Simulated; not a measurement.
# Cl6TiK2, r2SCAN: a self-consistent calculation at fixed positions

Program: an electronic-structure code (development build), plane waves with its own PAW datasets. The cell is a slab in vacuum. It was generated, and needn't be a real material.

## Input

Lengths are in Å, energies in eV and positions fractional. Keys for the starting density, mixing and convergence are left out.

```yaml
crystal:
  lattice:
    - [6.6137, 0.0, 0.0]
    - [-3.324871, 5.741943, 0.0]
    - [0.0, 0.0, 16.854391]
  atoms:
    - { symbol: Cl, position: [0.129123, 0.777715, 0.247176] }
    - { symbol: Cl, position: [0.142015, 0.315577, 0.23711] }
    - { symbol: Cl, position: [0.690315, 0.828578, 0.247937] }
    - { symbol: Cl, position: [0.852289, 0.173629, 0.084137] }
    - { symbol: Cl, position: [0.317421, 0.1646, 0.082543] }
    - { symbol: Cl, position: [0.817178, 0.683099, 0.086858] }
    - { symbol: Ti, position: [0.963965, 0.007471, 0.174371] }
    - { symbol: K, position: [0.33806, 0.674285, 0.064811] }
    - { symbol: K, position: [0.610812, 0.302843, 0.251821] }
kpoints:
  mp_grid: { grid: [3, 3, 1], shift: [0.5, 0.0, 0.0] }
magnetization:
  spin_polarized: false
scf:
  occupations: { method: fermi_dirac }
  lower_state_search: "off"
hamiltonian:
  pseudopotentials: { kind: paw }
  xc: r2scan
basis:
  ecutwfc: 500
```

## Result

- Free energy: -12106.9664 eV per cell, -1345.2185 eV per atom (its zero depends on the PAW datasets)
- Energy extrapolated to zero smearing: -12106.9664 eV per cell
- Valence electrons: 72
- k-points at the start of the run: 5
- Spin: not polarised

Electrons near each atom are the smooth valence density's integral over a sphere (radii in Å: Cl 1.28, Ti 1.40, K 1.40). The spheres may overlap, only waves up to 11 Å⁻¹ are summed, and the values aren't ionic charges.

| Atom | Electrons |
|---|---|
| Cl 1 | 6.23 |
| Cl 2 | 6.38 |
| Cl 3 | 6.41 |
| Cl 4 | 6.29 |
| Cl 5 | 6.24 |
| Cl 6 | 6.27 |
| Ti 7 | 11.67 |
| K 8 | 7.79 |
| K 9 | 7.80 |

Long-wave Fourier components of the smooth valence density, as its integral over the cell times exp(-iG·r), in electrons:

| h k l | d, Å | Re | Im |
|---|---|---|---|
| 0 0 1 | 16.854 | 31.9 | -53.7 |
| 0 0 2 | 8.427 | -18.7 | -33.2 |
| 0 1 0 | 5.742 | 9.16 | -0.13 |
| 1 -1 0 | 5.739 | 11.1 | 2.86 |
| 1 0 0 | 5.723 | 9.54 | 1.94 |
| 0 0 3 | 5.618 | -9.46 | 1.50 |
| 0 1 1 | 5.435 | 2.89 | -7.03 |
| 0 1 -1 | 5.435 | 5.59 | 9.25 |
| 1 -1 1 | 5.433 | 6.11 | -5.82 |
| 1 -1 -1 | 5.433 | 4.46 | 13.4 |
| 1 0 1 | 5.420 | 7.34 | -9.86 |
| 1 0 -1 | 5.420 | 1.05 | 7.83 |
| 0 1 2 | 4.745 | -5.23 | -4.55 |
| 0 1 -2 | 4.745 | -4.90 | 10.7 |

This state isn't known to be the ground state.
